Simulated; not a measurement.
# IrRb2F6, r2SCAN: a self-consistent calculation at fixed positions

Program: an electronic-structure code (development build), plane waves with its own PAW datasets. The cell is strained, with displaced atoms. It was generated, and needn't be a real material.

## Input

Lengths are in Å, energies in eV and positions fractional. Keys for the starting density, mixing and convergence are left out.

```yaml
crystal:
  lattice:
    - [3.025297, 5.238076, -0.013258]
    - [-2.995032, 5.220603, 0.007252]
    - [-0.016465, -0.002784, 4.83979]
  atoms:
    - { symbol: Ir, position: [0.994533, 0.998102, 0.506914] }
    - { symbol: Rb, position: [0.668062, 0.657261, 0.188231] }
    - { symbol: Rb, position: [0.327384, 0.352932, 0.806702] }
    - { symbol: F, position: [0.168885, 0.137816, 0.326997] }
    - { symbol: F, position: [0.680377, 0.152964, 0.274169] }
    - { symbol: F, position: [0.149565, 0.679472, 0.274106] }
    - { symbol: F, position: [0.29433, 0.859808, 0.728477] }
    - { symbol: F, position: [0.815974, 0.868806, 0.724578] }
    - { symbol: F, position: [0.848043, 0.323032, 0.741893] }
kpoints:
  mp_grid: { grid: [4, 4, 4], shift: [0.0, 0.5, 0.0] }
magnetization:
  spin_polarized: false
scf:
  occupations: { method: fermi_dirac }
  lower_state_search: "off"
hamiltonian:
  pseudopotentials: { kind: paw }
  xc: r2scan
basis:
  ecutwfc: 500
```

## Result

- Free energy: -23367.2730 eV per cell, -2596.3637 eV per atom (its zero depends on the PAW datasets)
- Energy extrapolated to zero smearing: -23367.1505 eV per cell
- Valence electrons: 77
- k-points at the start of the run: 32
- Spin: not polarised

Electrons near each atom are the smooth valence density's integral over a sphere (radii in Å: Ir 1.40, Rb 1.40, F 0.96). The spheres may overlap, only waves up to 11 Å⁻¹ are summed, and the values aren't ionic charges.

| Atom | Electrons |
|---|---|
| Ir 1 | 16.48 |
| Rb 2 | 7.45 |
| Rb 3 | 7.45 |
| F 4 | 6.78 |
| F 5 | 6.72 |
| F 6 | 6.71 |
| F 7 | 6.76 |
| F 8 | 6.74 |
| F 9 | 6.70 |

Long-wave Fourier components of the smooth valence density, as its integral over the cell times exp(-iG·r), in electrons:

| h k l | d, Å | Re | Im |
|---|---|---|---|
| 1 0 0 | 5.231 | 16.2 | 0.39 |
| 1 1 0 | 5.229 | 16.2 | 0.91 |
| 0 1 0 | 5.205 | 16.9 | -0.06 |
| 0 0 1 | 4.840 | -15.7 | 1.39 |
| 1 0 -1 | 3.564 | -14.4 | 0.48 |
| 1 1 -1 | 3.554 | -14.4 | -0.06 |
| 0 1 1 | 3.554 | -15.4 | 2.07 |
| 1 1 1 | 3.550 | -11.2 | 0.97 |
| 1 0 1 | 3.541 | -14.9 | 2.91 |
| 0 1 -1 | 3.535 | -16.7 | 0.01 |
| 2 1 0 | 3.025 | 7.46 | -1.26 |
| 1 -1 0 | 3.010 | 7.29 | -0.09 |
| 1 2 0 | 3.009 | 7.56 | 0.18 |
| 2 0 0 | 2.615 | -12.1 | -1.37 |

This state isn't known to be the ground state.
